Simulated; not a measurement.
# F6VYRb2, r2SCAN: a self-consistent calculation at fixed positions

Program: an electronic-structure code (development build), plane waves with its own PAW datasets. The cell is a known structure type with other elements put in, at an estimated volume. It was generated, and needn't be a real material.

## Input

Lengths are in Å, energies in eV and positions fractional. Keys for the starting density, mixing and convergence are left out.

```yaml
crystal:
  lattice:
    - [0.0, 4.393946, 4.393946]
    - [4.393946, 0.0, 4.393946]
    - [4.393946, 4.393946, 0.0]
  symmetry: { detect: false, time_reversal: true }
  atoms:
    - { symbol: F, position: [0.756, 0.244, 0.244] }
    - { symbol: F, position: [0.244, 0.756, 0.244] }
    - { symbol: F, position: [0.244, 0.756, 0.756] }
    - { symbol: F, position: [0.756, 0.244, 0.756] }
    - { symbol: F, position: [0.244, 0.244, 0.756] }
    - { symbol: F, position: [0.756, 0.756, 0.244] }
    - { symbol: V, position: [0.5, 0.5, 0.5], spin: 2.0 }
    - { symbol: "Y", position: [0.0, 0.0, 0.0] }
    - { symbol: Rb, position: [0.25, 0.25, 0.25] }
    - { symbol: Rb, position: [0.75, 0.75, 0.75] }
kpoints:
  mp_grid: { grid: [4, 4, 4], shift: [0.0, 0.0, 0.0] }
magnetization:
  spin_polarized: true
  magnetic_field: 6.65
scf:
  occupations: { method: fermi_dirac }
  lower_state_search: standard
hamiltonian:
  pseudopotentials: { kind: paw }
  xc: r2scan
total_charge: -2
basis:
  ecutwfc: 500
```

## Result

- Free energy: -18183.4913 eV per cell, -1818.3491 eV per atom (its zero depends on the PAW datasets)
- Energy extrapolated to zero smearing: -18183.3793 eV per cell
- Valence electrons: 86
- k-points at the start of the run: 36
- Spin: collinear
- Total spin moment of the cell: about 4.7 μB

Electrons near each atom are the smooth valence density's integral over a sphere (radii in Å: F 0.96, V 1.40, Y 1.40, Rb 1.40). The spheres may overlap, only waves up to 11 Å⁻¹ are summed, and the values aren't ionic charges. The spin moments are the program's own, from other spheres that don't overlap.

| Atom | Electrons | Spin moment, μB |
|---|---|---|
| F 1 | 6.78 | 0.04 |
| F 2 | 6.78 | 0.04 |
| F 3 | 6.78 | 0.04 |
| F 4 | 6.78 | 0.04 |
| F 5 | 6.78 | 0.03 |
| F 6 | 6.78 | 0.03 |
| V 7 | 12.15 | 2.85 |
| Y 8 | 9.40 | 0.12 |
| Rb 9 | 7.56 | 0.05 |
| Rb 10 | 7.56 | 0.05 |

Long-wave Fourier components of the smooth valence density, as its integral over the cell times exp(-iG·r), in electrons:

| h k l | d, Å | Re | Im |
|---|---|---|---|
| 0 0 1 | 5.074 | -1.46 | 0.00 |
| 0 1 0 | 5.074 | -1.46 | 0.00 |
| 1 0 0 | 5.074 | -1.46 | 0.00 |
| 1 1 1 | 5.074 | -1.46 | 0.00 |
| 0 1 1 | 4.394 | 18.5 | 0.00 |
| 1 0 1 | 4.394 | 18.5 | 0.00 |
| 1 1 0 | 4.394 | 18.6 | 0.00 |
| 0 1 -1 | 3.107 | 11.8 | 0.00 |
| 1 0 -1 | 3.107 | 11.8 | 0.00 |
| 1 1 2 | 3.107 | 11.7 | 0.00 |
| 1 2 1 | 3.107 | 11.8 | 0.00 |
| 1 -1 0 | 3.107 | 11.7 | 0.00 |
| 2 1 1 | 3.107 | 11.8 | 0.00 |
| 0 1 2 | 2.650 | -3.57 | 0.00 |

This state isn't known to be the ground state.
